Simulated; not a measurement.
# Si6Mn10, r2SCAN: a self-consistent calculation at fixed positions

Program: an electronic-structure code (development build), plane waves with its own PAW datasets. The cell is a slab in vacuum. It was generated, and needn't be a real material.

## Input

Lengths are in Å, energies in eV and positions fractional. Keys for the starting density, mixing and convergence are left out.

```yaml
crystal:
  lattice:
    - [4.98894, 0.0, 0.0]
    - [2.511891, 6.904342, 0.0]
    - [0.0, 0.0, 19.316849]
  atoms:
    - { symbol: Si, position: [0.238692, 0.495239, 0.323309] }
    - { symbol: Si, position: [0.92999, 0.141283, 0.19966] }
    - { symbol: Si, position: [0.204939, 0.492795, 0.080784] }
    - { symbol: Si, position: [0.589593, 0.830142, 0.204566] }
    - { symbol: Mn, position: [0.056456, 0.858052, 0.132314] }
    - { symbol: Mn, position: [0.627165, 0.66653, 0.319494] }
    - { symbol: Mn, position: [0.431051, 0.110423, 0.2752] }
    - { symbol: Mn, position: [0.834354, 0.291533, 0.080195] }
    - { symbol: Mn, position: [0.88094, 0.284456, 0.321591] }
    - { symbol: Mn, position: [0.113316, 0.818952, 0.279789] }
    - { symbol: Mn, position: [0.644759, 0.711883, 0.076339] }
    - { symbol: Mn, position: [0.393967, 0.14309, 0.130851] }
    - { symbol: Si, position: [0.184423, 0.995714, 0.015823] }
    - { symbol: Si, position: [0.730371, 0.003586, 0.031393] }
    - { symbol: Mn, position: [0.49326, 0.500135, 0.204491] }
    - { symbol: Mn, position: [0.963447, 0.51214, 0.207691] }
kpoints:
  mp_grid: { grid: [4, 3, 1], shift: [0.5, 0.5, 0.0] }
magnetization:
  spin_polarized: false
scf:
  occupations: { method: fermi_dirac }
  lower_state_search: "off"
hamiltonian:
  pseudopotentials: { kind: paw }
  xc: r2scan
basis:
  ecutwfc: 500
```

## Result

- Free energy: -42853.0835 eV per cell, -2678.3177 eV per atom (its zero depends on the PAW datasets)
- Energy extrapolated to zero smearing: -42852.5716 eV per cell
- Valence electrons: 174
- k-points at the start of the run: 6
- Spin: not polarised

Electrons near each atom are the smooth valence density's integral over a sphere (radii in Å: Si 1.40, Mn 1.40). The spheres may overlap, only waves up to 11 Å⁻¹ are summed, and the values aren't ionic charges.

| Atom | Electrons |
|---|---|
| Si 1 | 3.20 |
| Si 2 | 3.33 |
| Si 3 | 3.02 |
| Si 4 | 3.46 |
| Mn 5 | 14.43 |
| Mn 6 | 14.25 |
| Mn 7 | 14.16 |
| Mn 8 | 14.26 |
| Mn 9 | 14.08 |
| Mn 10 | 14.25 |
| Mn 11 | 14.18 |
| Mn 12 | 14.33 |
| Si 13 | 3.19 |
| Si 14 | 3.42 |
| Mn 15 | 14.39 |
| Mn 16 | 14.50 |

Long-wave Fourier components of the smooth valence density, as its integral over the cell times exp(-iG·r), in electrons:

| h k l | d, Å | Re | Im |
|---|---|---|---|
| 0 0 1 | 19.317 | 48.2 | -134 |
| 0 0 2 | 9.658 | -55.6 | -41.9 |
| 0 1 0 | 6.904 | -7.17 | 3.40 |
| 0 1 1 | 6.502 | 8.57 | 9.99 |
| 0 1 -1 | 6.502 | 2.07 | -9.63 |
| 0 0 3 | 6.439 | 4.60 | 3.65 |
| 0 1 2 | 5.617 | 11.4 | -5.88 |
| 0 1 -2 | 5.617 | 12.0 | -0.76 |
| 0 0 4 | 4.829 | -4.99 | -40.6 |
| 0 1 3 | 4.709 | -0.31 | -7.45 |
| 0 1 -3 | 4.709 | 7.74 | 9.26 |
| 1 1 0 | 4.696 | 1.83 | -22.9 |
| 1 0 0 | 4.688 | 0.44 | 12.9 |
| 1 1 1 | 4.563 | -15.6 | -3.07 |

This state isn't known to be the ground state.
